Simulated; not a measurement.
# Ga9Ca3, a composed functional: a self-consistent calculation at fixed positions

Program: an electronic-structure code (development build), plane waves with its own PAW datasets. The cell is a known structure type with other elements put in, at an estimated volume. It was generated, and needn't be a real material.

## Input

Lengths are in Å, energies in eV and positions fractional. Keys for the starting density, mixing and convergence are left out.

```yaml
crystal:
  lattice:
    - [0.0, 5.977942, 0.0]
    - [5.977942, 0.0, 0.0]
    - [2.988971, 2.988971, -7.04584]
  atoms:
    - { symbol: Ga, position: [0.3931, 0.6985, 0.2138] }
    - { symbol: Ga, position: [0.3015, 0.6069, 0.7862] }
    - { symbol: Ga, position: [0.3931, 0.0877, 0.2138] }
    - { symbol: Ga, position: [0.9123, 0.6069, 0.7862] }
    - { symbol: Ga, position: [0.2217, 0.428, 0.5566] }
    - { symbol: Ga, position: [0.572, 0.7783, 0.4434] }
    - { symbol: Ga, position: [0.2217, 0.0154, 0.5566] }
    - { symbol: Ga, position: [0.9846, 0.7783, 0.4434] }
    - { symbol: Ca, position: [0.8725, 0.3725, 0.255] }
    - { symbol: Ca, position: [0.6275, 0.1275, 0.745] }
    - { symbol: Ca, position: [0.0, 0.0, 0.0] }
    - { symbol: Ga, position: [0.5, 0.5, 0.0] }
kpoints:
  mp_grid: { grid: [3, 3, 3], shift: [0.0, 0.0, 0.5] }
magnetization:
  spin_polarized: false
scf:
  occupations: { method: gaussian, width: 0.0608 }
  lower_state_search: "off"
hamiltonian:
  pseudopotentials: { kind: paw }
  xc: { exchange: rpbe, correlation: pbe }
basis:
  ecutwfc: 420
```

## Result

- Free energy: -39562.0616 eV per cell, -3296.8385 eV per atom (its zero depends on the PAW datasets)
- Energy extrapolated to zero smearing: -39562.0552 eV per cell
- Valence electrons: 147
- k-points at the start of the run: 6
- Spin: not polarised

Electrons near each atom are the smooth valence density's integral over a sphere (radii in Å: Ga 1.40, Ca 1.40). The spheres may overlap, only waves up to 11 Å⁻¹ are summed, and the values aren't ionic charges.

| Atom | Electrons |
|---|---|
| Ga 1 | 12.34 |
| Ga 2 | 12.34 |
| Ga 3 | 12.34 |
| Ga 4 | 12.34 |
| Ga 5 | 12.26 |
| Ga 6 | 12.26 |
| Ga 7 | 12.26 |
| Ga 8 | 12.26 |
| Ca 9 | 8.32 |
| Ca 10 | 8.32 |
| Ca 11 | 8.38 |
| Ga 12 | 12.35 |

Long-wave Fourier components of the smooth valence density, as its integral over the cell times exp(-iG·r), in electrons:

| h k l | d, Å | Re | Im |
|---|---|---|---|
| 0 0 1 | 7.046 | -14.0 | 0.00 |
| 0 1 0 | 5.503 | -10.2 | 24.1 |
| 0 1 1 | 5.503 | -10.2 | -24.1 |
| 1 0 0 | 5.503 | -10.2 | -24.1 |
| 1 0 1 | 5.503 | -10.2 | 24.1 |
| 1 1 1 | 4.227 | 0.71 | 0.00 |
| 1 -1 0 | 4.227 | 0.71 | 0.00 |
| 0 1 2 | 3.693 | -11.0 | -3.13 |
| 0 1 -1 | 3.693 | -11.0 | 3.13 |
| 1 0 2 | 3.693 | -11.0 | 3.13 |
| 1 0 -1 | 3.693 | -11.0 | -3.13 |
| 1 1 0 | 3.625 | 3.50 | 0.00 |
| 1 1 2 | 3.625 | 3.50 | 0.00 |
| 1 -1 1 | 3.625 | 3.50 | 0.00 |

This state isn't known to be the ground state.
